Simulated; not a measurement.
# NaV3, a composed functional: a self-consistent calculation at fixed positions

Program: an electronic-structure code (development build), plane waves with its own PAW datasets. The cell is a known structure type with other elements put in, at an estimated volume. It was generated, and needn't be a real material.

## Input

Lengths are in Å, energies in eV and positions fractional. Keys for the starting density, mixing and convergence are left out.

```yaml
crystal:
  lattice:
    - [4.891142, 0.0, 0.0]
    - [0.0, 4.891142, 0.0]
    - [0.0, 0.0, 4.891142]
  atoms:
    - { symbol: Na, position: [0.0, 0.0, 0.0] }
    - { symbol: V, position: [0.5, 0.0, 0.5] }
    - { symbol: V, position: [0.0, 0.5, 0.5] }
    - { symbol: V, position: [0.5, 0.5, 0.0] }
kpoints:
  mp_grid: { grid: [2, 2, 2], shift: [0, 0, 0] }
magnetization:
  spin_polarized: false
scf:
  occupations: { method: fermi_dirac }
hamiltonian:
  pseudopotentials: { kind: paw }
  xc: { exchange: pbesol, correlation: pbesol, exx: { coeff: 0.33 } }
basis:
  ecutwfc: 420
```

## Result

The hybrid ran on the mesh above. Its free energy and density were then corrected to a 4×4×4 mesh, by adding the change that a PBEsol run showed between the two meshes.

- Free energy: -10150.4325 eV per cell, -2537.6081 eV per atom (its zero depends on the PAW datasets)
- Valence electrons: 48
- k-points at the start of the run: 4
- Spin: not polarised

Electrons near each atom are the smooth valence density's integral over a sphere (radii in Å: Na 1.40, V 1.40). The spheres may overlap, only waves up to 11 Å⁻¹ are summed, and the values aren't ionic charges.

| Atom | Electrons |
|---|---|
| Na 1 | 8.30 |
| V 2 | 11.42 |
| V 3 | 11.42 |
| V 4 | 11.42 |

Long-wave Fourier components of the smooth valence density, as its integral over the cell times exp(-iG·r), in electrons:

| h k l | d, Å | Re | Im |
|---|---|---|---|
| 0 0 1 | 4.891 | -2.94 | 0.00 |
| 0 1 0 | 4.891 | -2.94 | 0.00 |
| 1 0 0 | 4.891 | -2.94 | 0.00 |
| 0 1 1 | 3.459 | -1.90 | 0.00 |
| 0 1 -1 | 3.459 | -1.90 | 0.00 |
| 1 0 1 | 3.459 | -1.90 | 0.00 |
| 1 0 -1 | 3.459 | -1.90 | 0.00 |
| 1 1 0 | 3.459 | -1.90 | 0.00 |
| 1 -1 0 | 3.459 | -1.90 | 0.00 |
| 1 1 1 | 2.824 | 30.0 | 0.00 |
| 1 1 -1 | 2.824 | 30.0 | 0.00 |
| 1 -1 1 | 2.824 | 30.0 | 0.00 |
| 1 -1 -1 | 2.824 | 30.0 | 0.00 |
| 0 0 2 | 2.446 | 26.9 | 0.00 |

This state isn't known to be the ground state.
